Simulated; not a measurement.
# SmBPd3, r2SCAN: a self-consistent calculation at fixed positions

Program: an electronic-structure code (development build), plane waves with its own PAW datasets. The cell matches entry 1511297 of the Crystallography Open Database, at 1.003 times its volume per atom.

## Input

Lengths are in Å, energies in eV and positions fractional. Keys for the starting density, mixing and convergence are left out.

```yaml
crystal:
  lattice:
    - [4.160098, 0.0, 0.0]
    - [0.0, 4.160098, 0.0]
    - [0.0, 0.0, 4.160098]
  atoms:
    - { symbol: Sm, position: [0.0, 0.0, 0.0] }
    - { symbol: B, position: [0.5, 0.5, 0.5] }
    - { symbol: Pd, position: [0.0, 0.5, 0.5] }
    - { symbol: Pd, position: [0.5, 0.0, 0.5] }
    - { symbol: Pd, position: [0.5, 0.5, 0.0] }
kpoints:
  mp_grid: { grid: [4, 4, 4], shift: [0.0, 0.0, 0.0] }
magnetization:
  spin_polarized: false
scf:
  occupations: { method: fermi_dirac }
  lower_state_search: standard
hamiltonian:
  pseudopotentials: { kind: paw }
  xc: r2scan
basis:
  ecutwfc: 500
```

## Result

- Free energy: -29369.2599 eV per cell, -5873.8520 eV per atom (its zero depends on the PAW datasets)
- Energy extrapolated to zero smearing: -29369.1465 eV per cell
- Valence electrons: 73
- k-points at the start of the run: 36 (the crystal's symmetry wasn't imposed)
- Spin: not polarised

Electrons near each atom are the smooth valence density's integral over a sphere (radii in Å: Sm 1.40, B 1.15, Pd 1.40). The spheres may overlap, only waves up to 11 Å⁻¹ are summed, and the values aren't ionic charges.

| Atom | Electrons |
|---|---|
| Sm 1 | 13.86 |
| B 2 | 3.41 |
| Pd 3 | 17.70 |
| Pd 4 | 17.70 |
| Pd 5 | 17.70 |

Long-wave Fourier components of the smooth valence density, as its integral over the cell times exp(-iG·r), in electrons:

| h k l | d, Å | Re | Im |
|---|---|---|---|
| 0 0 1 | 4.160 | -4.98 | 0.00 |
| 0 1 0 | 4.160 | -4.98 | 0.00 |
| 1 0 0 | 4.160 | -4.98 | 0.00 |
| 0 1 1 | 2.942 | -1.68 | 0.00 |
| 0 1 -1 | 2.942 | -1.68 | 0.00 |
| 1 0 1 | 2.942 | -1.68 | 0.00 |
| 1 0 -1 | 2.942 | -1.68 | 0.00 |
| 1 1 0 | 2.942 | -1.68 | 0.00 |
| 1 -1 0 | 2.942 | -1.68 | 0.00 |
| 1 1 1 | 2.402 | 34.1 | 0.00 |
| 1 1 -1 | 2.402 | 34.1 | 0.00 |
| 1 -1 1 | 2.402 | 34.1 | 0.00 |
| 1 -1 -1 | 2.402 | 34.1 | 0.00 |
| 0 0 2 | 2.080 | 29.5 | 0.00 |

This state isn't known to be the ground state.
